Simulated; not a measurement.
# Ge4Ni4Cu4, r2SCAN with spin-orbit coupling: a self-consistent calculation at fixed positions

Program: an electronic-structure code (development build), plane waves with its own PAW datasets. The cell is a known structure type with other elements put in, then strained and with its atoms displaced. It was generated, and needn't be a real material.

## Input

Lengths are in Å, energies in eV and positions fractional. Keys for the starting density, mixing and convergence are left out.

```yaml
crystal:
  lattice:
    - [6.371663, 0.011244, 0.009158]
    - [0.006684, 3.80875, 0.00084]
    - [0.009147, 0.001412, 6.411395]
  atoms:
    - { symbol: Ge, position: [0.741812, 0.237103, 0.587556] }
    - { symbol: Ge, position: [0.684612, 0.763632, 0.092483] }
    - { symbol: Ge, position: [0.302088, 0.270517, 0.912757] }
    - { symbol: Ge, position: [0.203664, 0.665617, 0.387955] }
    - { symbol: Ni, position: [0.188455, 0.199008, 0.548607] }
    - { symbol: Ni, position: [0.270157, 0.750763, 0.089276] }
    - { symbol: Ni, position: [0.670662, 0.273608, 0.90866] }
    - { symbol: Ni, position: [0.835095, 0.806241, 0.391121] }
    - { symbol: Cu, position: [0.95455, 0.208658, 0.232089] }
    - { symbol: Cu, position: [0.470031, 0.822742, 0.731632] }
    - { symbol: Cu, position: [0.476146, 0.300566, 0.256387] }
    - { symbol: Cu, position: [0.990773, 0.797684, 0.794349] }
kpoints:
  mp_grid: { grid: [3, 5, 3], shift: [0.5, 0.5, 0.5] }
magnetization:
  noncollinear: true
  spin_orbit: true
scf:
  occupations: { method: gaussian, width: 0.0417 }
hamiltonian:
  pseudopotentials: { kind: paw_fr }
  xc: r2scan
basis:
  ecutwfc: 500
```

## Result

- Free energy: -67090.1653 eV per cell, -5590.8471 eV per atom (its zero depends on the PAW datasets)
- Energy extrapolated to zero smearing: -67090.1623 eV per cell
- Valence electrons: 204
- k-points at the start of the run: 23
- Spin: spinor wavefunctions, with every site's spin moment under 0.01 μB

Electrons near each atom are the smooth valence density's integral over a sphere (radii in Å: Ge 1.40, Ni 1.38, Cu 1.40). The spheres may overlap, only waves up to 11 Å⁻¹ are summed, and the values aren't ionic charges.

| Atom | Electrons |
|---|---|
| Ge 1 | 13.45 |
| Ge 2 | 13.60 |
| Ge 3 | 13.48 |
| Ge 4 | 13.97 |
| Ni 5 | 18.14 |
| Ni 6 | 18.48 |
| Ni 7 | 18.35 |
| Ni 8 | 18.54 |
| Cu 9 | 19.01 |
| Cu 10 | 18.73 |
| Cu 11 | 18.84 |
| Cu 12 | 18.38 |

Long-wave Fourier components of the smooth valence density, as its integral over the cell times exp(-iG·r), in electrons:

| h k l | d, Å | Re | Im |
|---|---|---|---|
| 0 0 1 | 6.411 | 4.36 | -8.00 |
| 1 0 0 | 6.372 | -1.64 | -2.83 |
| 1 0 1 | 4.526 | -20.3 | -6.72 |
| 1 0 -1 | 4.513 | -19.9 | 9.06 |
| 0 1 0 | 3.809 | 13.6 | -2.41 |
| 0 1 1 | 3.275 | -12.7 | 17.4 |
| 1 1 0 | 3.274 | 15.9 | 17.0 |
| 0 1 -1 | 3.274 | 0.84 | -5.53 |
| 1 -1 0 | 3.264 | 4.23 | -3.34 |
| 0 0 2 | 3.206 | -15.9 | 9.00 |
| 2 0 0 | 3.186 | -15.5 | 6.21 |
| 1 1 1 | 2.918 | 20.7 | -6.29 |
| 1 1 -1 | 2.914 | 4.54 | 7.84 |
| 1 -1 1 | 2.910 | 0.07 | -18.8 |

This state isn't known to be the ground state.
